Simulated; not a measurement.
# O3Sn2K2, a composed functional: a self-consistent calculation at fixed positions

Program: an electronic-structure code (development build), plane waves with its own PAW datasets. The cell is strained, with displaced atoms. It was generated, and needn't be a real material.

## Input

Lengths are in Å, energies in eV and positions fractional. Keys for the starting density, mixing and convergence are left out.

```yaml
crystal:
  lattice:
    - [3.013641, 1.673983, 4.89255]
    - [-3.034523, 1.757542, 4.875359]
    - [0.061923, -3.5579, 4.929796]
  atoms:
    - { symbol: O, position: [0.01081, 0.014412, 0.490858] }
    - { symbol: O, position: [0.486651, 0.996716, 0.022069] }
    - { symbol: O, position: [0.997937, 0.491433, 0.006146] }
    - { symbol: Sn, position: [0.242083, 0.22713, 0.240332] }
    - { symbol: Sn, position: [0.748437, 0.775313, 0.760822] }
    - { symbol: K, position: [0.007197, 0.995628, 0.008436] }
    - { symbol: K, position: [0.507653, 0.494965, 0.516023] }
kpoints:
  mp_grid: { grid: [4, 4, 4], shift: [0.5, 0.5, 0.0] }
magnetization:
  spin_polarized: false
scf:
  occupations: { method: fermi_dirac }
  lower_state_search: "off"
hamiltonian:
  pseudopotentials: { kind: paw }
  xc: { exchange: rpbe, correlation: lyp }
basis:
  ecutwfc: 420
```

## Result

- Free energy: -16857.1253 eV per cell, -2408.1608 eV per atom (its zero depends on the PAW datasets)
- Energy extrapolated to zero smearing: -16857.1253 eV per cell
- Valence electrons: 64
- k-points at the start of the run: 32
- Spin: not polarised

Electrons near each atom are the smooth valence density's integral over a sphere (radii in Å: O 0.95, Sn 1.40, K 1.40). The spheres may overlap, only waves up to 11 Å⁻¹ are summed, and the values aren't ionic charges.

| Atom | Electrons |
|---|---|
| O 1 | 5.75 |
| O 2 | 5.77 |
| O 3 | 5.66 |
| Sn 4 | 12.83 |
| Sn 5 | 12.32 |
| K 6 | 7.83 |
| K 7 | 7.83 |

Long-wave Fourier components of the smooth valence density, as its integral over the cell times exp(-iG·r), in electrons:

| h k l | d, Å | Re | Im |
|---|---|---|---|
| 0 0 1 | 4.989 | 6.92 | -1.03 |
| 0 1 0 | 4.972 | 8.74 | -0.77 |
| 1 1 1 | 4.899 | -21.5 | 0.83 |
| 1 0 0 | 4.883 | 5.95 | -0.78 |
| 1 0 1 | 4.330 | -13.1 | -1.91 |
| 1 1 0 | 4.249 | -12.8 | -2.38 |
| 0 1 1 | 4.244 | -12.6 | -0.89 |
| 0 1 -1 | 3.075 | 22.2 | 1.98 |
| 1 1 2 | 3.039 | 21.1 | -0.88 |
| 1 -1 0 | 3.023 | 21.8 | -0.14 |
| 1 0 -1 | 3.003 | 22.0 | 0.61 |
| 1 2 1 | 3.002 | 20.6 | 0.77 |
| 2 1 1 | 2.992 | 21.1 | 0.12 |
| 1 0 2 | 2.626 | 2.50 | 1.14 |

This state isn't known to be the ground state.
